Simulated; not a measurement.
# Mo4As4, a composed functional: a self-consistent calculation at fixed positions

Program: an electronic-structure code (development build), plane waves with its own PAW datasets. The cell is a known structure type with other elements put in, at an estimated volume. It was generated, and needn't be a real material.

## Input

Lengths are in Å, energies in eV and positions fractional. Keys for the starting density, mixing and convergence are left out.

```yaml
crystal:
  lattice:
    - [3.6317336, 0.0, 0.0]
    - [-1.81586631, 3.14517571, 0.0]
    - [0.0, 0.0, 12.14712943]
  atoms:
    - { symbol: Mo, position: [0.33333, 0.66667, 0.125] }
    - { symbol: Mo, position: [0.66666, 0.33333, 0.625] }
    - { symbol: Mo, position: [0.33333, 0.66667, 0.375] }
    - { symbol: Mo, position: [0.66667, 0.33334, 0.875] }
    - { symbol: As, position: [0.0, 0.0, 0.0] }
    - { symbol: As, position: [0.0, 0.0, 0.5] }
    - { symbol: As, position: [0.66667, 0.33333, 0.25] }
    - { symbol: As, position: [0.33334, 0.66667, 0.75] }
kpoints:
  mp_grid: { grid: [6, 6, 2], shift: [0.0, 0.0, 0.0] }
magnetization:
  spin_polarized: false
scf:
  occupations: { method: cold, width: 0.0123 }
  lower_state_search: "off"
hamiltonian:
  pseudopotentials: { kind: paw }
  xc: { exchange: { slater: 0.68, b88: 0.32 }, correlation: lyp }
basis:
  ecutwfc: 420
```

## Result

- Free energy: -38512.2513 eV per cell, -4814.0314 eV per atom (its zero depends on the PAW datasets)
- Energy extrapolated to zero smearing: -38512.2513 eV per cell
- Valence electrons: 116
- k-points at the start of the run: 14
- Spin: not polarised

Electrons near each atom are the smooth valence density's integral over a sphere (radii in Å: Mo 1.40, As 1.40). The spheres may overlap, only waves up to 11 Å⁻¹ are summed, and the values aren't ionic charges.

| Atom | Electrons |
|---|---|
| Mo 1 | 12.71 |
| Mo 2 | 12.71 |
| Mo 3 | 12.71 |
| Mo 4 | 12.71 |
| As 5 | 14.48 |
| As 6 | 14.48 |
| As 7 | 14.45 |
| As 8 | 14.45 |

Long-wave Fourier components of the smooth valence density, as its integral over the cell times exp(-iG·r), in electrons:

| h k l | d, Å | Re | Im |
|---|---|---|---|
| 0 0 2 | 6.074 | -0.08 | 0.00 |
| 1 -1 0 | 3.145 | -5.76 | 0.00 |
| 0 1 0 | 3.145 | -5.76 | 0.00 |
| 1 0 0 | 3.145 | -5.76 | 0.00 |
| 0 1 1 | 3.045 | 1.61 | 0.00 |
| 0 1 -1 | 3.045 | -1.61 | 0.00 |
| 1 0 1 | 3.045 | -1.61 | 0.00 |
| 1 0 -1 | 3.045 | 1.61 | 0.00 |
| 1 -1 1 | 3.045 | 1.61 | 0.00 |
| 1 -1 -1 | 3.045 | -1.61 | 0.00 |
| 0 0 4 | 3.037 | 9.41 | 0.00 |
| 0 1 2 | 2.793 | 28.7 | 0.00 |
| 0 1 -2 | 2.793 | 28.7 | 0.00 |
| 1 0 2 | 2.793 | 28.7 | 0.00 |

This state isn't known to be the ground state.
